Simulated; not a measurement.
# Pd2Br6Cs2, PBE +U: a self-consistent calculation at fixed positions

Program: an electronic-structure code (development build), plane waves with its own PAW datasets. The cell is a known structure type with other elements put in, at an estimated volume. It was generated, and needn't be a real material.

## Input

Lengths are in Å, energies in eV and positions fractional. Keys for the starting density, mixing and convergence are left out.

```yaml
crystal:
  lattice:
    - [0.0, 5.58078011, 5.58078011]
    - [5.58078011, 0.0, 5.58078011]
    - [5.58078011, 5.58078011, 0.0]
  symmetry: { detect: false, time_reversal: true }
  atoms:
    - { symbol: Pd, position: [0.0, 0.0, 0.0], spin: 2.0 }
    - { symbol: Pd, position: [0.5, 0.5, 0.5], spin: 2.0 }
    - { symbol: Br, position: [0.75, 0.25, 0.25] }
    - { symbol: Br, position: [0.25, 0.75, 0.75] }
    - { symbol: Br, position: [0.25, 0.75, 0.25] }
    - { symbol: Br, position: [0.75, 0.25, 0.75] }
    - { symbol: Br, position: [0.25, 0.25, 0.75] }
    - { symbol: Br, position: [0.75, 0.75, 0.25] }
    - { symbol: Cs, position: [0.25, 0.25, 0.25] }
    - { symbol: Cs, position: [0.75, 0.75, 0.75] }
kpoints:
  mp_grid: { grid: [3, 3, 3], shift: [0.0, 0.0, 0.0] }
magnetization:
  spin_polarized: true
scf:
  occupations: { method: gaussian, width: 0.0277 }
hamiltonian:
  pseudopotentials: { kind: paw }
  xc: pbe
  hubbard:
    projectors: all-electron-ortho-atomic
    sites: [{ species: Pd, l: d, u_eff: 3.5 }]
basis:
  ecutwfc: 420
```

## Result

- Free energy: -41992.7660 eV per cell, -4199.2766 eV per atom (its zero depends on the PAW datasets)
- Energy extrapolated to zero smearing: -41992.7660 eV per cell
- Valence electrons: 96
- k-points at the start of the run: 14
- Spin: collinear
- Total spin moment of the cell: about 0.0 μB

Electrons near each atom are the smooth valence density's integral over a sphere (radii in Å: Pd 1.40, Br 1.40, Cs 1.40). The spheres may overlap, only waves up to 11 Å⁻¹ are summed, and the values aren't ionic charges. The spin moments are the program's own, from other spheres that don't overlap.

| Atom | Electrons | Spin moment, μB |
|---|---|---|
| Pd 1 | 16.87 | 0.70 |
| Pd 2 | 16.87 | -0.70 |
| Br 3 | 5.99 | 0.00 |
| Br 4 | 5.99 | 0.00 |
| Br 5 | 5.99 | 0.00 |
| Br 6 | 5.99 | 0.00 |
| Br 7 | 5.99 | 0.00 |
| Br 8 | 5.99 | 0.00 |
| Cs 9 | 6.67 | 0.00 |
| Cs 10 | 6.67 | 0.00 |

Long-wave Fourier components of the smooth valence density, as its integral over the cell times exp(-iG·r), in electrons:

| h k l | d, Å | Re | Im |
|---|---|---|---|
| 0 1 1 | 5.581 | 29.5 | 0.00 |
| 1 0 1 | 5.581 | 29.5 | 0.00 |
| 1 1 0 | 5.581 | 29.5 | 0.00 |
| 1 1 2 | 3.946 | 28.0 | 0.00 |
| 1 2 1 | 3.946 | 28.0 | 0.00 |
| 1 -1 0 | 3.946 | 28.0 | 0.00 |
| 2 1 1 | 3.946 | 28.0 | 0.00 |
| 0 1 -1 | 3.946 | 28.0 | 0.00 |
| 1 0 -1 | 3.946 | 28.0 | 0.00 |
| 2 2 2 | 3.222 | -1.72 | 0.00 |
| 0 0 2 | 3.222 | -1.72 | 0.00 |
| 0 2 0 | 3.222 | -1.72 | 0.00 |
| 2 0 0 | 3.222 | -1.72 | 0.00 |
| 0 2 2 | 2.790 | 41.5 | 0.00 |

This state isn't known to be the ground state.
